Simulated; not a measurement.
# Zn2Si2Eu2, revPBE: a self-consistent calculation at fixed positions

Program: an electronic-structure code (development build), plane waves with its own PAW datasets. The cell is strained, with displaced atoms. It was generated, and needn't be a real material.

## Input

Lengths are in Å, energies in eV and positions fractional. Keys for the starting density, mixing and convergence are left out.

```yaml
crystal:
  lattice:
    - [2.257225, 3.765822, -0.020762]
    - [-2.120136, 3.686673, 0.056116]
    - [-0.153969, 0.04088, 8.533]
  atoms:
    - { symbol: Zn, position: [0.307091, 0.446458, 0.211835] }
    - { symbol: Zn, position: [0.625384, 0.771969, 0.767073] }
    - { symbol: Si, position: [0.308041, 0.331585, 0.751903] }
    - { symbol: Si, position: [0.651243, 0.698152, 0.297637] }
    - { symbol: Eu, position: [0.006842, 0.0116, 0.997907], spin: 7, spin_axis: [-0.01804, 0.00479, 0.99983] }
    - { symbol: Eu, position: [0.92524, 0.085711, 0.495505], spin: -7, spin_axis: [-0.01804, 0.00479, 0.99983] }
kpoints:
  mp_grid: { grid: [5, 5, 2], shift: [0.5, 0.5, 0.0] }
magnetization:
  noncollinear: true
  spin_orbit: false
scf:
  occupations: { method: fermi_dirac, width: 0.0811 }
hamiltonian:
  pseudopotentials: { kind: paw }
  xc: revpbe
basis:
  ecutwfc: 420
```

## Result

- Free energy: -25471.6702 eV per cell, -4245.2784 eV per atom (its zero depends on the PAW datasets)
- Energy extrapolated to zero smearing: -25471.6047 eV per cell
- Valence electrons: 66
- k-points at the start of the run: 26
- Spin: spinor wavefunctions
- Total spin moment of the cell: about (0.2, -0.1, -14.0) μB

Electrons near each atom are the smooth valence density's integral over a sphere (radii in Å: Zn 1.40, Si 1.40, Eu 1.40). The spheres may overlap, only waves up to 11 Å⁻¹ are summed, and the values aren't ionic charges. The spin moments are the program's own, under a smooth weight round each atom that overlaps its neighbours', so an atom can show some of a neighbour's spin and they needn't add up to the total.

| Atom | Electrons | Spin moment (x, y, z), μB |
|---|---|---|
| Zn 1 | 11.33 | 0.00, 0.00, -0.05 |
| Zn 2 | 11.49 | 0.00, 0.00, -0.03 |
| Si 3 | 3.42 | 0.00, 0.00, 0.04 |
| Si 4 | 3.25 | 0.00, 0.00, 0.02 |
| Eu 5 | 14.79 | 0.12, -0.03, -6.38 |
| Eu 6 | 14.79 | 0.11, -0.03, -6.34 |

Long-wave Fourier components of the smooth valence density, as its integral over the cell times exp(-iG·r), in electrons:

| h k l | d, Å | Re | Im |
|---|---|---|---|
| 0 0 1 | 8.529 | 2.94 | 0.17 |
| 0 0 2 | 4.264 | 2.34 | -0.10 |
| 1 0 0 | 3.833 | 10.2 | 2.37 |
| 1 1 0 | 3.724 | 13.2 | 1.56 |
| 0 1 0 | 3.712 | 12.2 | -0.40 |
| 1 0 -1 | 3.531 | 11.8 | -4.15 |
| 1 0 1 | 3.463 | -11.8 | -10.3 |
| 0 1 1 | 3.449 | -9.37 | 13.7 |
| 1 1 1 | 3.426 | 11.3 | -6.20 |
| 1 1 -1 | 3.400 | -12.3 | 9.11 |
| 0 1 -1 | 3.360 | 8.90 | -4.59 |
| 1 0 -2 | 2.888 | 32.2 | 4.73 |
| 0 1 2 | 2.851 | 20.4 | -6.51 |
| 0 0 3 | 2.843 | -7.32 | -2.38 |

This state isn't known to be the ground state.
